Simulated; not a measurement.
# V2O4, PBE +U: a self-consistent calculation at fixed positions

Program: an electronic-structure code (development build), plane waves with its own PAW datasets. The cell is a known structure type with other elements put in, at an estimated volume. It was generated, and needn't be a real material.

## Input

Lengths are in Å, energies in eV and positions fractional. Keys for the starting density, mixing and convergence are left out.

```yaml
crystal:
  lattice:
    - [4.51117313, 0.0, 0.0]
    - [0.0, 4.51117313, 0.0]
    - [0.0, 0.0, 2.96542722]
  atoms:
    - { symbol: V, position: [0.0, 0.0, 0.0], spin: 1.0 }
    - { symbol: V, position: [0.5, 0.5, 0.5], spin: 1.0 }
    - { symbol: O, position: [0.304, 0.304, 0.0] }
    - { symbol: O, position: [0.696, 0.696, 0.0] }
    - { symbol: O, position: [0.804, 0.196, 0.5] }
    - { symbol: O, position: [0.196, 0.804, 0.5] }
kpoints:
  mp_grid: { grid: [4, 4, 6], shift: [0.5, 0.5, 0.5] }
magnetization:
  spin_polarized: true
scf:
  occupations: { method: gaussian, width: 0.0771 }
hamiltonian:
  pseudopotentials: { kind: paw }
  xc: pbe
  hubbard:
    projectors: all-electron-ortho-atomic
    sites: [{ species: V, l: d, u_eff: 6.24 }]
basis:
  ecutwfc: 420
```

## Result

- Free energy: -8088.3983 eV per cell, -1348.0664 eV per atom (its zero depends on the PAW datasets)
- Energy extrapolated to zero smearing: -8088.3983 eV per cell
- Valence electrons: 50
- k-points at the start of the run: 9
- Spin: collinear
- Total spin moment of the cell: about 2.0 μB

Electrons near each atom are the smooth valence density's integral over a sphere (radii in Å: V 1.40, O 0.95). The spheres may overlap, only waves up to 11 Å⁻¹ are summed, and the values aren't ionic charges. The spin moments are the program's own, from other spheres that don't overlap.

| Atom | Electrons | Spin moment, μB |
|---|---|---|
| V 1 | 13.12 | 0.90 |
| V 2 | 13.12 | 0.90 |
| O 3 | 5.79 | -0.07 |
| O 4 | 5.79 | -0.07 |
| O 5 | 5.79 | -0.07 |
| O 6 | 5.79 | -0.07 |

Long-wave Fourier components of the smooth valence density, as its integral over the cell times exp(-iG·r), in electrons:

| h k l | d, Å | Re | Im |
|---|---|---|---|
| 1 1 0 | 3.190 | 18.9 | 0.00 |
| 1 -1 0 | 3.190 | 18.9 | 0.00 |
| 0 1 1 | 2.478 | 8.71 | 0.00 |
| 0 1 -1 | 2.478 | 8.71 | 0.00 |
| 1 0 1 | 2.478 | 8.71 | 0.00 |
| 1 0 -1 | 2.478 | 8.71 | 0.00 |
| 0 2 0 | 2.256 | 1.88 | 0.00 |
| 2 0 0 | 2.256 | 1.88 | 0.00 |
| 1 1 1 | 2.172 | -12.0 | 0.00 |
| 1 1 -1 | 2.172 | -12.0 | 0.00 |
| 1 -1 1 | 2.172 | 12.0 | 0.00 |
| 1 -1 -1 | 2.172 | 12.0 | 0.00 |
| 1 2 0 | 2.018 | 7.50 | 0.00 |
| 1 -2 0 | 2.018 | -7.50 | 0.00 |

This state isn't known to be the ground state.
